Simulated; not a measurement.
# Y4F8Cu4, PBE: a self-consistent calculation at fixed positions

Program: an electronic-structure code (development build), plane waves with its own PAW datasets. The cell is a known structure type with other elements put in, at an estimated volume. It was generated, and needn't be a real material.

## Input

Lengths are in Å, energies in eV and positions fractional. Keys for the starting density, mixing and convergence are left out.

```yaml
crystal:
  lattice:
    - [1.80698043, 3.12977779, 0.0]
    - [-1.80698043, 3.12977779, 0.0]
    - [0.0, 0.0, 23.29103845]
  atoms:
    - { symbol: "Y", position: [0.0, 0.0, 0.0] }
    - { symbol: "Y", position: [0.0, 0.0, 0.5] }
    - { symbol: "Y", position: [0.0, 0.0, 0.25] }
    - { symbol: "Y", position: [0.0, 0.0, 0.75] }
    - { symbol: F, position: [0.3333, 0.3334, 0.04525] }
    - { symbol: F, position: [0.3333, 0.3334, 0.54525] }
    - { symbol: F, position: [0.6666, 0.6667, 0.29525] }
    - { symbol: F, position: [0.6666, 0.6667, 0.79525] }
    - { symbol: F, position: [0.3333, 0.3334, 0.20475] }
    - { symbol: F, position: [0.3333, 0.3334, 0.70475] }
    - { symbol: F, position: [0.6667, 0.6667, 0.45475] }
    - { symbol: F, position: [0.6667, 0.6667, 0.95475] }
    - { symbol: Cu, position: [0.3333, 0.3334, 0.125] }
    - { symbol: Cu, position: [0.3333, 0.3334, 0.625] }
    - { symbol: Cu, position: [0.6666, 0.6667, 0.375] }
    - { symbol: Cu, position: [0.6666, 0.6667, 0.875] }
kpoints:
  mp_grid: { grid: [6, 6, 1], shift: [0.0, 0.0, 0.0] }
magnetization:
  spin_polarized: false
scf:
  occupations: { method: fermi_dirac }
hamiltonian:
  pseudopotentials: { kind: paw }
  xc: pbe
basis:
  ecutwfc: 420
```

## Result

- Free energy: -48364.9647 eV per cell, -3022.8103 eV per atom (its zero depends on the PAW datasets)
- Energy extrapolated to zero smearing: -48364.7006 eV per cell
- Valence electrons: 176
- k-points at the start of the run: 20
- Spin: not polarised

Electrons near each atom are the smooth valence density's integral over a sphere (radii in Å: Y 1.40, F 0.96, Cu 1.40). The spheres may overlap, only waves up to 11 Å⁻¹ are summed, and the values aren't ionic charges.

| Atom | Electrons |
|---|---|
| Y 1 | 8.88 |
| Y 2 | 8.88 |
| Y 3 | 8.88 |
| Y 4 | 8.88 |
| F 5 | 6.77 |
| F 6 | 6.77 |
| F 7 | 6.77 |
| F 8 | 6.77 |
| F 9 | 6.77 |
| F 10 | 6.77 |
| F 11 | 6.77 |
| F 12 | 6.77 |
| Cu 13 | 18.76 |
| Cu 14 | 18.76 |
| Cu 15 | 18.76 |
| Cu 16 | 18.76 |

Long-wave Fourier components of the smooth valence density, as its integral over the cell times exp(-iG·r), in electrons:

| h k l | d, Å | Re | Im |
|---|---|---|---|
| 0 0 4 | 5.823 | -14.5 | 0.00 |
| 0 1 0 | 3.130 | -29.6 | 0.02 |
| 1 0 0 | 3.130 | -29.6 | -0.01 |
| 1 1 0 | 3.130 | -29.6 | 0.00 |
| 0 1 2 | 3.022 | -70.6 | 0.02 |
| 0 1 -2 | 3.022 | 70.6 | -0.02 |
| 1 0 2 | 3.022 | -70.6 | -0.02 |
| 1 0 -2 | 3.022 | 70.6 | 0.02 |
| 1 1 2 | 3.022 | 70.6 | 0.00 |
| 1 1 -2 | 3.022 | -70.6 | 0.01 |
| 0 0 8 | 2.911 | 51.0 | 0.00 |
| 0 1 4 | 2.757 | 38.2 | -0.01 |
| 0 1 -4 | 2.757 | 38.2 | -0.01 |
| 1 0 4 | 2.757 | 38.2 | 0.01 |

This state isn't known to be the ground state.
